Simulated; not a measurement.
# O4Br, PBEsol: a self-consistent calculation at fixed positions

Program: an electronic-structure code (development build), plane waves with its own PAW datasets. The cell is a crystal's, with a point defect. It was generated, and needn't be a real material.

## Input

Lengths are in Å, energies in eV and positions fractional. Keys for the starting density, mixing and convergence are left out.

```yaml
crystal:
  lattice:
    - [3.854772, 2.155571, -4.475654]
    - [-1.78787, 3.090717, 0.047696]
    - [1.769502, 1.08564, 4.34769]
  atoms:
    - { symbol: O, position: [0.444219, 0.518952, 0.629082] }
    - { symbol: O, position: [0.960623, 0.977242, 0.100888] }
    - { symbol: O, position: [0.06453, 0.98434, 0.928098] }
    - { symbol: O, position: [0.578305, 0.502591, 0.410214] }
    - { symbol: Br, position: [0.563109, 0.100999, 0.955385] }
kpoints:
  mp_grid: { grid: [3, 5, 4], shift: [0.0, 0.5, 0.0] }
magnetization:
  spin_polarized: false
scf:
  occupations: { method: fermi_dirac, width: 0.1427 }
  lower_state_search: "off"
hamiltonian:
  pseudopotentials: { kind: paw }
  xc: pbesol
basis:
  ecutwfc: 420
```

## Result

- Free energy: -4966.5247 eV per cell, -993.3049 eV per atom (its zero depends on the PAW datasets)
- Energy extrapolated to zero smearing: -4966.3240 eV per cell
- Valence electrons: 31
- k-points at the start of the run: 31
- Spin: not polarised

Electrons near each atom are the smooth valence density's integral over a sphere (radii in Å: O 0.95, Br 1.40). The spheres may overlap, only waves up to 11 Å⁻¹ are summed, and the values aren't ionic charges.

| Atom | Electrons |
|---|---|
| O 1 | 5.34 |
| O 2 | 5.85 |
| O 3 | 5.85 |
| O 4 | 5.32 |
| Br 5 | 5.81 |

Long-wave Fourier components of the smooth valence density, as its integral over the cell times exp(-iG·r), in electrons:

| h k l | d, Å | Re | Im |
|---|---|---|---|
| 1 0 0 | 5.913 | -4.73 | 1.99 |
| 0 0 1 | 4.530 | 5.08 | 1.39 |
| 1 0 -1 | 4.387 | 7.50 | 2.95 |
| 0 1 0 | 3.570 | 2.71 | -0.37 |
| 1 0 1 | 3.121 | 13.6 | -2.68 |
| 1 -1 0 | 3.073 | 12.8 | -2.30 |
| 1 1 0 | 3.039 | 14.3 | 1.57 |
| 2 0 -1 | 2.982 | 3.91 | -2.44 |
| 2 0 0 | 2.957 | 13.8 | -3.71 |
| 0 1 1 | 2.828 | 15.0 | -1.71 |
| 1 -1 -1 | 2.805 | -0.30 | -0.83 |
| 0 1 -1 | 2.780 | 14.5 | -0.18 |
| 1 1 -1 | 2.734 | 0.38 | 2.95 |
| 1 0 -2 | 2.406 | 1.70 | 1.82 |

This state isn't known to be the ground state.
